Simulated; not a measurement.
# N2ZnGeTe4, r2SCAN: a self-consistent calculation at fixed positions

Program: an electronic-structure code (development build), plane waves with its own PAW datasets. The cell is a known structure type with other elements put in, at an estimated volume. It was generated, and needn't be a real material.

## Input

Lengths are in Å, energies in eV and positions fractional. Keys for the starting density, mixing and convergence are left out.

```yaml
crystal:
  lattice:
    - [-3.883957, 3.883957, 3.279296]
    - [3.883957, -3.883957, 3.279296]
    - [3.883957, 3.883957, -3.279296]
  atoms:
    - { symbol: "N", position: [0.5, 0.0, 0.5] }
    - { symbol: "N", position: [0.0, 0.5, 0.5] }
    - { symbol: Zn, position: [0.5, 0.5, 0.0] }
    - { symbol: Ge, position: [0.0, 0.0, 0.0] }
    - { symbol: Te, position: [0.94972, 0.94972, 0.34988] }
    - { symbol: Te, position: [0.05028, 0.40016, 0.0] }
    - { symbol: Te, position: [0.59984, 0.59984, 0.65012] }
    - { symbol: Te, position: [0.40016, 0.05028, 0.0] }
kpoints:
  mp_grid: { grid: [4, 4, 4], shift: [0.5, 0.5, 0.5] }
magnetization:
  spin_polarized: false
scf:
  occupations: { method: fermi_dirac, width: 0.0309 }
  lower_state_search: "off"
hamiltonian:
  pseudopotentials: { kind: paw }
  xc: r2scan
basis:
  ecutwfc: 500
```

## Result

- Free energy: -36364.3917 eV per cell, -4545.5490 eV per atom (its zero depends on the PAW datasets)
- Energy extrapolated to zero smearing: -36364.3756 eV per cell
- Valence electrons: 100
- k-points at the start of the run: 11
- Spin: not polarised

Electrons near each atom are the smooth valence density's integral over a sphere (radii in Å: N 1.02, Zn 1.40, Ge 1.40, Te 1.40). The spheres may overlap, only waves up to 11 Å⁻¹ are summed, and the values aren't ionic charges.

| Atom | Electrons |
|---|---|
| N 1 | 4.12 |
| N 2 | 4.12 |
| Zn 3 | 11.31 |
| Ge 4 | 13.51 |
| Te 5 | 14.08 |
| Te 6 | 14.08 |
| Te 7 | 14.08 |
| Te 8 | 14.08 |

Long-wave Fourier components of the smooth valence density, as its integral over the cell times exp(-iG·r), in electrons:

| h k l | d, Å | Re | Im |
|---|---|---|---|
| 0 0 1 | 5.493 | 24.7 | 0.00 |
| 1 -1 0 | 5.493 | 24.7 | 0.00 |
| 1 0 0 | 5.011 | 5.16 | 0.00 |
| 0 1 0 | 5.011 | 5.16 | 0.00 |
| 0 1 -1 | 5.011 | 5.16 | 0.00 |
| 1 0 -1 | 5.011 | 5.16 | 0.00 |
| 1 -1 1 | 3.884 | 1.80 | 0.00 |
| 1 -1 -1 | 3.884 | 1.80 | 0.00 |
| 1 1 -1 | 3.279 | -12.3 | 0.00 |
| 0 1 1 | 3.070 | -0.28 | -27.2 |
| 0 1 -2 | 3.070 | -0.28 | -27.2 |
| 1 0 1 | 3.070 | -0.28 | -27.2 |
| 1 0 -2 | 3.070 | -0.28 | -27.2 |
| 1 -2 1 | 3.070 | -0.28 | -27.2 |

This state isn't known to be the ground state.
